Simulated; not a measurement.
# O4BrGdBi2, r2SCAN: a self-consistent calculation at fixed positions

Program: an electronic-structure code (development build), plane waves with its own PAW datasets. The cell matches entry 1526516 of the Crystallography Open Database, at 1.040 times its volume per atom.

## Input

Lengths are in Å, energies in eV and positions fractional. Keys for the starting density, mixing and convergence are left out.

```yaml
crystal:
  lattice:
    - [3.947645, 0.0, 0.0]
    - [0.0, 3.947645, 0.0]
    - [0.0, 0.0, 9.294059]
  atoms:
    - { symbol: O, position: [0.5, 0.0, 0.847] }
    - { symbol: O, position: [0.0, 0.5, 0.847] }
    - { symbol: O, position: [0.5, 0.0, 0.153] }
    - { symbol: O, position: [0.0, 0.5, 0.153] }
    - { symbol: Br, position: [0.0, 0.0, 0.5] }
    - { symbol: Gd, position: [0.0, 0.0, 0.0] }
    - { symbol: Bi, position: [0.5, 0.5, 0.7265] }
    - { symbol: Bi, position: [0.5, 0.5, 0.2735] }
kpoints:
  mp_grid: { grid: [5, 5, 2], shift: [0.5, 0.5, 0.5] }
magnetization:
  spin_polarized: false
scf:
  occupations: { method: fermi_dirac }
  lower_state_search: standard
hamiltonian:
  pseudopotentials: { kind: paw }
  xc: r2scan
total_charge: -1
basis:
  ecutwfc: 500
```

## Result

- Free energy: -39222.5908 eV per cell, -4902.8239 eV per atom (its zero depends on the PAW datasets)
- Energy extrapolated to zero smearing: -39222.4912 eV per cell
- Valence electrons: 80
- k-points at the start of the run: 25 (the crystal's symmetry wasn't imposed)
- Spin: not polarised

Electrons near each atom are the smooth valence density's integral over a sphere (radii in Å: O 0.95, Br 1.40, Gd 1.40, Bi 1.40). The spheres may overlap, only waves up to 11 Å⁻¹ are summed, and the values aren't ionic charges.

| Atom | Electrons |
|---|---|
| O 1 | 5.71 |
| O 2 | 5.71 |
| O 3 | 5.71 |
| O 4 | 5.71 |
| Br 5 | 6.16 |
| Gd 6 | 15.95 |
| Bi 7 | 12.76 |
| Bi 8 | 12.76 |

Long-wave Fourier components of the smooth valence density, as its integral over the cell times exp(-iG·r), in electrons:

| h k l | d, Å | Re | Im |
|---|---|---|---|
| 0 0 1 | 9.294 | 19.8 | 0.00 |
| 0 0 2 | 4.647 | -9.61 | 0.00 |
| 0 1 0 | 3.948 | -2.69 | 0.00 |
| 1 0 0 | 3.948 | -2.68 | 0.00 |
| 0 1 1 | 3.634 | 11.2 | 0.00 |
| 0 1 -1 | 3.634 | 11.2 | 0.00 |
| 1 0 1 | 3.634 | 11.2 | 0.00 |
| 1 0 -1 | 3.634 | 11.2 | 0.00 |
| 0 0 3 | 3.098 | -3.21 | 0.00 |
| 0 1 2 | 3.009 | 28.6 | 0.00 |
| 0 1 -2 | 3.009 | 28.6 | 0.00 |
| 1 0 2 | 3.009 | 28.6 | 0.00 |
| 1 0 -2 | 3.009 | 28.6 | 0.00 |
| 1 1 0 | 2.791 | 9.67 | 0.00 |

This state isn't known to be the ground state.
